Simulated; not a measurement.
# Pt3Yb, a composed functional: a self-consistent calculation at fixed positions

Program: an electronic-structure code (development build), plane waves with its own PAW datasets. The cell is a known structure type with other elements put in, at an estimated volume. It was generated, and needn't be a real material.

## Input

Lengths are in Å, energies in eV and positions fractional. Keys for the starting density, mixing and convergence are left out.

```yaml
crystal:
  lattice:
    - [4.10321, 0.0, 0.0]
    - [0.0, 4.10321, 0.0]
    - [0.0, 0.0, 4.10321]
  atoms:
    - { symbol: Pt, position: [0.0, 0.5, 0.5] }
    - { symbol: Pt, position: [0.5, 0.0, 0.5] }
    - { symbol: Pt, position: [0.5, 0.5, 0.0] }
    - { symbol: Yb, position: [0.0, 0.0, 0.0] }
kpoints:
  mp_grid: { grid: [5, 5, 5], shift: [0.0, 0.0, 0.0] }
magnetization:
  spin_polarized: false
scf:
  occupations: { method: methfessel_paxton, width: 0.2275 }
  lower_state_search: "off"
hamiltonian:
  pseudopotentials: { kind: paw }
  xc: { exchange: { rpbe: 0.36, rpw86: 0.64 }, correlation: pbe }
basis:
  ecutwfc: 420
```

## Result

- Free energy: -51580.6189 eV per cell, -12895.1547 eV per atom (its zero depends on the PAW datasets)
- Energy extrapolated to zero smearing: -51580.6267 eV per cell
- Valence electrons: 78
- k-points at the start of the run: 10
- Spin: not polarised

Electrons near each atom are the smooth valence density's integral over a sphere (radii in Å: Pt 1.40, Yb 1.40). The spheres may overlap, only waves up to 11 Å⁻¹ are summed, and the values aren't ionic charges.

| Atom | Electrons |
|---|---|
| Pt 1 | 16.98 |
| Pt 2 | 16.98 |
| Pt 3 | 16.98 |
| Yb 4 | 22.29 |

Long-wave Fourier components of the smooth valence density, as its integral over the cell times exp(-iG·r), in electrons:

| h k l | d, Å | Re | Im |
|---|---|---|---|
| 0 0 1 | 4.103 | 5.56 | 0.00 |
| 0 1 0 | 4.103 | 5.56 | 0.00 |
| 1 0 0 | 4.103 | 5.56 | 0.00 |
| 0 1 1 | 2.901 | 5.55 | 0.00 |
| 0 1 -1 | 2.901 | 5.55 | 0.00 |
| 1 0 1 | 2.901 | 5.55 | 0.00 |
| 1 0 -1 | 2.901 | 5.55 | 0.00 |
| 1 1 0 | 2.901 | 5.55 | 0.00 |
| 1 -1 0 | 2.901 | 5.55 | 0.00 |
| 1 1 1 | 2.369 | 38.7 | 0.00 |
| 1 1 -1 | 2.369 | 38.7 | 0.00 |
| 1 -1 1 | 2.369 | 38.7 | 0.00 |
| 1 -1 -1 | 2.369 | 38.7 | 0.00 |
| 0 0 2 | 2.052 | 32.1 | 0.00 |

This state isn't known to be the ground state.
